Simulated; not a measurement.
# SbS4Cu3, PBE +U with spin-orbit coupling: a self-consistent calculation at fixed positions

Program: an electronic-structure code (development build), plane waves with its own PAW datasets. The cell is strained, with displaced atoms. It was generated, and needn't be a real material.

## Input

Lengths are in Å, energies in eV and positions fractional. Keys for the starting density, mixing and convergence are left out.

```yaml
crystal:
  lattice:
    - [0.029784, 5.234475, 0.01399]
    - [5.188448, 0.029784, -0.038875]
    - [2.647992, 2.618139, -5.230601]
  atoms:
    - { symbol: Sb, position: [0.976098, 0.001656, 0.002468] }
    - { symbol: S, position: [0.419734, 0.32534, 0.742997] }
    - { symbol: S, position: [0.662022, 0.112336, 0.248218] }
    - { symbol: S, position: [0.842273, 0.886608, 0.712206] }
    - { symbol: S, position: [0.113863, 0.65552, 0.229736] }
    - { symbol: Cu, position: [0.725172, 0.290748, 0.483495], spin: 1, spin_axis: [0.41241, 0.40776, -0.81464] }
    - { symbol: Cu, position: [0.247014, 0.73617, 0.506272], spin: 1, spin_axis: [0.41241, 0.40776, -0.81464] }
    - { symbol: Cu, position: [0.491823, 0.495552, 0.01357], spin: 1, spin_axis: [0.41241, 0.40776, -0.81464] }
kpoints:
  mp_grid: { grid: [4, 4, 4], shift: [0.5, 0.0, 0.5] }
magnetization:
  noncollinear: true
  spin_orbit: true
scf:
  occupations: { method: fermi_dirac }
hamiltonian:
  pseudopotentials: { kind: paw_fr }
  xc: pbe
  hubbard:
    projectors: all-electron-ortho-atomic
    sites: [{ species: Cu, l: d, u_eff: 4.6 }]
basis:
  ecutwfc: 420
```

## Result

- Free energy: -29968.3891 eV per cell, -3746.0486 eV per atom (its zero depends on the PAW datasets)
- Energy extrapolated to zero smearing: -29968.3885 eV per cell
- Valence electrons: 96
- k-points at the start of the run: 64
- Spin: spinor wavefunctions, with every site's spin moment under 0.01 μB

Electrons near each atom are the smooth valence density's integral over a sphere (radii in Å: Sb 1.40, S 1.32, Cu 1.40). The spheres may overlap, only waves up to 11 Å⁻¹ are summed, and the values aren't ionic charges.

| Atom | Electrons |
|---|---|
| Sb 1 | 13.85 |
| S 2 | 5.99 |
| S 3 | 5.86 |
| S 4 | 5.45 |
| S 5 | 5.75 |
| Cu 6 | 19.59 |
| Cu 7 | 18.63 |
| Cu 8 | 18.76 |

Eigenvalues of the Hubbard occupation matrices (spin and orbital together):

- Cu 6 3d: 0.96 0.96 0.97 0.97 0.98 0.98 0.99 0.99 0.99 0.99
- Cu 7 3d: 0.98 0.98 0.98 0.98 0.99 0.99 0.99 0.99 0.99 0.99
- Cu 8 3d: 0.98 0.98 0.98 0.98 0.98 0.98 0.99 0.99 0.99 0.99

Long-wave Fourier components of the smooth valence density, as its integral over the cell times exp(-iG·r), in electrons:

| h k l | d, Å | Re | Im |
|---|---|---|---|
| 0 0 1 | 5.218 | -5.72 | -2.78 |
| 1 0 0 | 4.689 | -8.14 | 2.95 |
| 0 1 1 | 4.673 | -1.05 | 0.70 |
| 1 0 1 | 4.668 | -1.30 | -0.82 |
| 0 1 0 | 4.618 | -8.91 | -0.29 |
| 1 1 1 | 3.706 | -5.54 | -1.94 |
| 1 -1 0 | 3.664 | -4.89 | -4.09 |
| 1 1 2 | 3.031 | 54.6 | -8.68 |
| 1 -1 -1 | 3.019 | 49.8 | -2.77 |
| 1 1 0 | 3.012 | 52.7 | 13.0 |
| 1 -1 1 | 2.978 | 50.1 | 15.3 |
| 0 1 2 | 2.909 | -6.74 | 1.61 |
| 1 0 -1 | 2.904 | -5.71 | 0.35 |
| 1 0 2 | 2.890 | -10.9 | -0.29 |

This state isn't known to be the ground state.
